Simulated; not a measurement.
# Sn3Rh3Tm3, PBE: a self-consistent calculation at fixed positions

Program: an electronic-structure code (development build), plane waves with its own PAW datasets. The cell is strained, with displaced atoms. It was generated, and needn't be a real material.

## Input

Lengths are in Å, energies in eV and positions fractional. Keys for the starting density, mixing and convergence are left out.

```yaml
crystal:
  lattice:
    - [3.744089, 6.492884, 0.030145]
    - [-3.7278, 6.48348, 0.014442]
    - [0.007688, 0.012603, 3.643532]
  atoms:
    - { symbol: Sn, position: [0.724377, 0.258828, 0.541028] }
    - { symbol: Sn, position: [0.255795, 0.996893, 0.499075] }
    - { symbol: Sn, position: [0.996576, 0.730424, 0.518458] }
    - { symbol: Rh, position: [0.333385, 0.336669, 0.546742] }
    - { symbol: Rh, position: [0.672869, 0.650181, 0.54014] }
    - { symbol: Tm, position: [0.39772, 0.603437, 0.966308] }
    - { symbol: Tm, position: [0.601798, 0.997049, 0.010034] }
    - { symbol: Tm, position: [0.984177, 0.412732, 0.058482] }
    - { symbol: Rh, position: [0.021446, 0.997789, 0.993446] }
kpoints:
  mp_grid: { grid: [3, 3, 5], shift: [0.5, 0.5, 0.5] }
magnetization:
  spin_polarized: false
scf:
  occupations: { method: fermi_dirac }
  lower_state_search: "off"
hamiltonian:
  pseudopotentials: { kind: paw }
  xc: pbe
basis:
  ecutwfc: 420
```

## Result

- Free energy: -76021.2244 eV per cell, -8446.8027 eV per atom (its zero depends on the PAW datasets)
- Energy extrapolated to zero smearing: -76020.6513 eV per cell
- Valence electrons: 162
- k-points at the start of the run: 23
- Spin: not polarised

Electrons near each atom are the smooth valence density's integral over a sphere (radii in Å: Sn 1.40, Rh 1.40, Tm 1.40). The spheres may overlap, only waves up to 11 Å⁻¹ are summed, and the values aren't ionic charges.

| Atom | Electrons |
|---|---|
| Sn 1 | 12.48 |
| Sn 2 | 12.55 |
| Sn 3 | 12.47 |
| Rh 4 | 16.36 |
| Rh 5 | 16.40 |
| Tm 6 | 21.06 |
| Tm 7 | 20.98 |
| Tm 8 | 21.04 |
| Rh 9 | 16.54 |

Long-wave Fourier components of the smooth valence density, as its integral over the cell times exp(-iG·r), in electrons:

| h k l | d, Å | Re | Im |
|---|---|---|---|
| 1 1 0 | 6.488 | -1.51 | -1.59 |
| 1 0 0 | 6.482 | -2.49 | 0.36 |
| 0 1 0 | 6.468 | -5.14 | 1.80 |
| 2 1 0 | 3.747 | 1.79 | -23.2 |
| 1 2 0 | 3.739 | 6.65 | 15.6 |
| 1 -1 0 | 3.736 | 1.53 | 10.7 |
| 0 0 1 | 3.643 | 11.2 | 6.99 |
| 2 2 0 | 3.244 | 15.7 | -3.69 |
| 2 0 0 | 3.241 | 16.1 | -1.06 |
| 0 2 0 | 3.234 | 22.6 | -1.84 |
| 1 1 1 | 3.186 | 0.54 | 7.04 |
| 1 0 1 | 3.186 | 5.60 | -9.60 |
| 0 1 -1 | 3.175 | 10.2 | 4.15 |
| 0 1 1 | 3.174 | 3.43 | 0.30 |

This state isn't known to be the ground state.
